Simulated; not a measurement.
# Hf2N2Te2, a composed functional: a self-consistent calculation at fixed positions

Program: an electronic-structure code (development build), plane waves with its own PAW datasets. The cell is a known structure type with other elements put in, then strained and with its atoms displaced. It was generated, and needn't be a real material.

## Input

Lengths are in Å, energies in eV and positions fractional. Keys for the starting density, mixing and convergence are left out.

```yaml
crystal:
  lattice:
    - [3.872896, 0.035228, 0.015475]
    - [0.035228, 3.782454, -0.016732]
    - [0.029613, -0.032017, 7.591316]
  atoms:
    - { symbol: Hf, position: [0.50872, 0.995262, 0.160411] }
    - { symbol: Hf, position: [0.951935, 0.49666, 0.843821] }
    - { symbol: "N", position: [0.973776, 0.001324, 0.002317] }
    - { symbol: "N", position: [0.500705, 0.488191, 0.993267] }
    - { symbol: Te, position: [0.510853, 0.971009, 0.626023] }
    - { symbol: Te, position: [0.023159, 0.497601, 0.334459] }
kpoints:
  mp_grid: { grid: [5, 5, 3], shift: [0.0, 0.5, 0.5] }
magnetization:
  spin_polarized: false
scf:
  occupations: { method: gaussian, width: 0.0226 }
  lower_state_search: "off"
hamiltonian:
  pseudopotentials: { kind: paw }
  xc:
    exchange: { pbe: { weight: 1.0, kappa: 1.096, mu: 0.1812 } }
    correlation: pbe
basis:
  ecutwfc: 420
```

## Result

- Free energy: -46010.4929 eV per cell, -7668.4155 eV per atom (its zero depends on the PAW datasets)
- Energy extrapolated to zero smearing: -46010.4920 eV per cell
- Valence electrons: 94
- k-points at the start of the run: 38
- Spin: not polarised

Electrons near each atom are the smooth valence density's integral over a sphere (radii in Å: Hf 1.40, N 1.02, Te 1.40). The spheres may overlap, only waves up to 11 Å⁻¹ are summed, and the values aren't ionic charges.

| Atom | Electrons |
|---|---|
| Hf 1 | 24.01 |
| Hf 2 | 24.03 |
| N 3 | 4.85 |
| N 4 | 4.86 |
| Te 5 | 14.10 |
| Te 6 | 14.16 |

Long-wave Fourier components of the smooth valence density, as its integral over the cell times exp(-iG·r), in electrons:

| h k l | d, Å | Re | Im |
|---|---|---|---|
| 0 0 1 | 7.591 | 18.2 | -2.40 |
| 1 0 0 | 3.872 | -1.05 | 6.85 |
| 0 0 2 | 3.796 | -13.6 | -0.76 |
| 0 1 0 | 3.782 | -0.15 | 1.70 |
| 1 0 1 | 3.461 | -3.63 | 18.8 |
| 1 0 -1 | 3.438 | 7.61 | -9.58 |
| 0 1 -1 | 3.397 | -1.64 | 13.8 |
| 0 1 1 | 3.373 | -2.98 | -16.7 |
| 1 1 0 | 2.731 | -42.3 | -3.91 |
| 1 0 2 | 2.721 | -4.96 | 43.5 |
| 1 0 -2 | 2.700 | -1.01 | -45.3 |
| 0 1 -2 | 2.691 | 0.84 | 45.1 |
| 1 -1 0 | 2.681 | -41.5 | 0.59 |
| 0 1 2 | 2.667 | 5.63 | -45.5 |

This state isn't known to be the ground state.
